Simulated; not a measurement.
# Cr2O2Br2, a composed functional: a self-consistent calculation at fixed positions

Program: an electronic-structure code (development build), plane waves with its own PAW datasets. The cell matches entry 1534386 of the Crystallography Open Database, at 0.984 times its volume per atom.

## Input

Lengths are in Å, energies in eV and positions fractional. Keys for the starting density, mixing and convergence are left out.

```yaml
crystal:
  lattice:
    - [3.842693, 0.0, 0.0]
    - [0.0, 3.21501, 0.0]
    - [0.0, 0.0, 8.316053]
  atoms:
    - { symbol: Cr, position: [0.25, 0.25, 0.102], spin: 3.0 }
    - { symbol: Cr, position: [0.75, 0.75, 0.898], spin: 3.0 }
    - { symbol: O, position: [0.25, 0.75, 0.965] }
    - { symbol: O, position: [0.75, 0.25, 0.035] }
    - { symbol: Br, position: [0.25, 0.75, 0.32] }
    - { symbol: Br, position: [0.75, 0.25, 0.68] }
kpoints:
  mp_grid: { grid: [3, 3, 1], shift: [0, 0, 0] }
magnetization:
  spin_polarized: true
scf:
  occupations: { method: fermi_dirac }
hamiltonian:
  pseudopotentials: { kind: paw }
  xc: { preset: r2scan0, exx: 0.071 }
basis:
  ecutwfc: 500
```

## Result

The hybrid ran on the mesh above. Its free energy and density were then corrected to a 5×6×2 mesh, by adding the change that an r2SCAN run showed between the two meshes.

- Free energy: -13492.2549 eV per cell, -2248.7091 eV per atom (its zero depends on the PAW datasets)
- Valence electrons: 54
- k-points at the start of the run: 4
- Spin: collinear
- Total spin moment of the cell: about 6.0 μB

Electrons near each atom are the smooth valence density's integral over a sphere (radii in Å: Cr 1.40, O 0.95, Br 1.40). The spheres may overlap, only waves up to 11 Å⁻¹ are summed, and the values aren't ionic charges. The spin moments are the program's own, from other spheres that don't overlap.

| Atom | Electrons | Spin moment, μB |
|---|---|---|
| Cr 1 | 13.87 | 2.44 |
| Cr 2 | 13.87 | 2.44 |
| O 3 | 5.83 | 0.03 |
| O 4 | 5.83 | 0.03 |
| Br 5 | 6.23 | -0.01 |
| Br 6 | 6.23 | -0.01 |

Long-wave Fourier components of the smooth valence density, as its integral over the cell times exp(-iG·r), in electrons:

| h k l | d, Å | Re | Im |
|---|---|---|---|
| 0 0 1 | 8.316 | 26.9 | 0.00 |
| 0 0 2 | 4.158 | 9.89 | 0.00 |
| 1 0 1 | 3.488 | -16.5 | 0.00 |
| 1 0 -1 | 3.488 | 16.5 | 0.00 |
| 0 1 1 | 2.999 | -7.79 | 0.00 |
| 0 1 -1 | 2.999 | 7.79 | 0.00 |
| 1 0 2 | 2.822 | -9.63 | 0.00 |
| 1 0 -2 | 2.822 | 9.63 | 0.00 |
| 0 0 3 | 2.772 | 5.42 | 0.00 |
| 0 1 2 | 2.543 | -22.3 | 0.00 |
| 0 1 -2 | 2.543 | 22.3 | 0.00 |
| 1 1 0 | 2.466 | -4.75 | 0.00 |
| 1 -1 0 | 2.466 | 4.75 | 0.00 |
| 1 1 1 | 2.364 | -6.54 | 0.00 |

This state isn't known to be the ground state. A hybrid can settle in a wrong state on a partly filled d or f shell, so these values are doubtful.
